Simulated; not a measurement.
# Be2K, r2SCAN: a self-consistent calculation at fixed positions

Program: an electronic-structure code (development build), plane waves with its own PAW datasets. The cell is a known structure type with other elements put in, then strained and with its atoms displaced. It was generated, and needn't be a real material.

## Input

Lengths are in Å, energies in eV and positions fractional. Keys for the starting density, mixing and convergence are left out.

```yaml
crystal:
  lattice:
    - [0.064807, 3.133686, 3.137943]
    - [3.171212, -0.031734, 3.234484]
    - [3.171076, 3.230091, -0.031597]
  atoms:
    - { symbol: Be, position: [0.24763, 0.296582, 0.260947] }
    - { symbol: Be, position: [0.708063, 0.700487, 0.830386] }
    - { symbol: K, position: [0.963982, 0.958783, 0.058979] }
kpoints:
  mp_grid: { grid: [5, 5, 5], shift: [0.5, 0.0, 0.0] }
magnetization:
  spin_polarized: false
scf:
  occupations: { method: fermi_dirac }
  lower_state_search: "off"
hamiltonian:
  pseudopotentials: { kind: paw }
  xc: r2scan
basis:
  ecutwfc: 500
```

## Result

- Free energy: -1722.6407 eV per cell, -574.2136 eV per atom (its zero depends on the PAW datasets)
- Energy extrapolated to zero smearing: -1722.6194 eV per cell
- Valence electrons: 13
- k-points at the start of the run: 63
- Spin: not polarised

Electrons near each atom are the smooth valence density's integral over a sphere (radii in Å: Be 1.31, K 1.40). The spheres may overlap, only waves up to 11 Å⁻¹ are summed, and the values aren't ionic charges.

| Atom | Electrons |
|---|---|
| Be 1 | 1.33 |
| Be 2 | 1.32 |
| K 3 | 8.09 |

Long-wave Fourier components of the smooth valence density, as its integral over the cell times exp(-iG·r), in electrons:

| h k l | d, Å | Re | Im |
|---|---|---|---|
| 0 1 0 | 3.718 | 5.16 | 1.46 |
| 0 0 1 | 3.718 | 5.84 | -2.23 |
| 1 1 1 | 3.672 | 6.13 | 0.60 |
| 1 0 0 | 3.572 | 5.35 | 1.24 |
| 1 1 0 | 3.200 | 3.79 | 2.31 |
| 1 0 1 | 3.195 | 4.19 | -0.61 |
| 0 1 1 | 3.138 | 4.24 | -0.33 |
| 0 1 -1 | 2.308 | 3.18 | 2.28 |
| 1 2 1 | 2.264 | 3.53 | 1.36 |
| 1 1 2 | 2.263 | 3.69 | -0.98 |
| 1 0 -1 | 2.217 | 3.01 | 2.04 |
| 2 1 1 | 2.217 | 3.45 | 1.22 |
| 1 -1 0 | 2.216 | 3.71 | -0.10 |
| 1 2 0 | 1.955 | 2.05 | 1.93 |

This state isn't known to be the ground state.
